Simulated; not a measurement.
# Bi2YIO3, PBE: a self-consistent calculation at fixed positions

Program: an electronic-structure code (development build), plane waves with its own PAW datasets. The cell is a crystal's, with a point defect. It was generated, and needn't be a real material.

## Input

Lengths are in Å, energies in eV and positions fractional. Keys for the starting density, mixing and convergence are left out.

```yaml
crystal:
  lattice:
    - [3.85928, 0.005601, 0.022874]
    - [0.005601, 3.974155, 0.035135]
    - [0.056056, 0.086105, 9.423602]
  atoms:
    - { symbol: Bi, position: [0.536281, 0.532383, 0.735227] }
    - { symbol: Bi, position: [0.493664, 0.52057, 0.227531] }
    - { symbol: "Y", position: [0.988809, 0.990965, 0.005965] }
    - { symbol: I, position: [0.001684, 0.953694, 0.490475] }
    - { symbol: O, position: [0.489726, 0.979304, 0.874632] }
    - { symbol: O, position: [0.955443, 0.535551, 0.877554] }
    - { symbol: O, position: [0.994977, 0.553791, 0.14534] }
kpoints:
  mp_grid: { grid: [5, 5, 2], shift: [0.0, 0.0, 0.5] }
magnetization:
  spin_polarized: false
scf:
  occupations: { method: fermi_dirac }
  lower_state_search: "off"
hamiltonian:
  pseudopotentials: { kind: paw }
  xc: pbe
basis:
  ecutwfc: 420
```

## Result

- Free energy: -37859.5419 eV per cell, -5408.5060 eV per atom (its zero depends on the PAW datasets)
- Energy extrapolated to zero smearing: -37859.5182 eV per cell
- Valence electrons: 76
- k-points at the start of the run: 25
- Spin: not polarised

Electrons near each atom are the smooth valence density's integral over a sphere (radii in Å: Bi 1.40, Y 1.40, I 1.40, O 0.95). The spheres may overlap, only waves up to 11 Å⁻¹ are summed, and the values aren't ionic charges.

| Atom | Electrons |
|---|---|
| Bi 1 | 12.68 |
| Bi 2 | 12.96 |
| Y 3 | 9.04 |
| I 4 | 15.09 |
| O 5 | 5.67 |
| O 6 | 5.70 |
| O 7 | 5.80 |

Long-wave Fourier components of the smooth valence density, as its integral over the cell times exp(-iG·r), in electrons:

| h k l | d, Å | Re | Im |
|---|---|---|---|
| 0 0 1 | 9.422 | 6.55 | 2.29 |
| 0 0 2 | 4.711 | -1.61 | 1.56 |
| 0 1 0 | 3.974 | -5.66 | 10.8 |
| 1 0 0 | 3.859 | 4.33 | 3.37 |
| 0 1 1 | 3.685 | -8.54 | 2.27 |
| 0 1 -1 | 3.638 | -7.73 | -3.73 |
| 1 0 1 | 3.586 | -5.79 | -3.44 |
| 1 0 -1 | 3.556 | 0.20 | 5.79 |
| 0 0 3 | 3.141 | -16.7 | 2.15 |
| 0 1 2 | 3.065 | 31.5 | 8.99 |
| 0 1 -2 | 3.011 | 30.8 | -8.18 |
| 1 0 2 | 3.003 | 28.9 | -1.15 |
| 1 0 -2 | 2.968 | 29.7 | -1.03 |
| 1 1 0 | 2.772 | 14.8 | -0.14 |

This state isn't known to be the ground state.
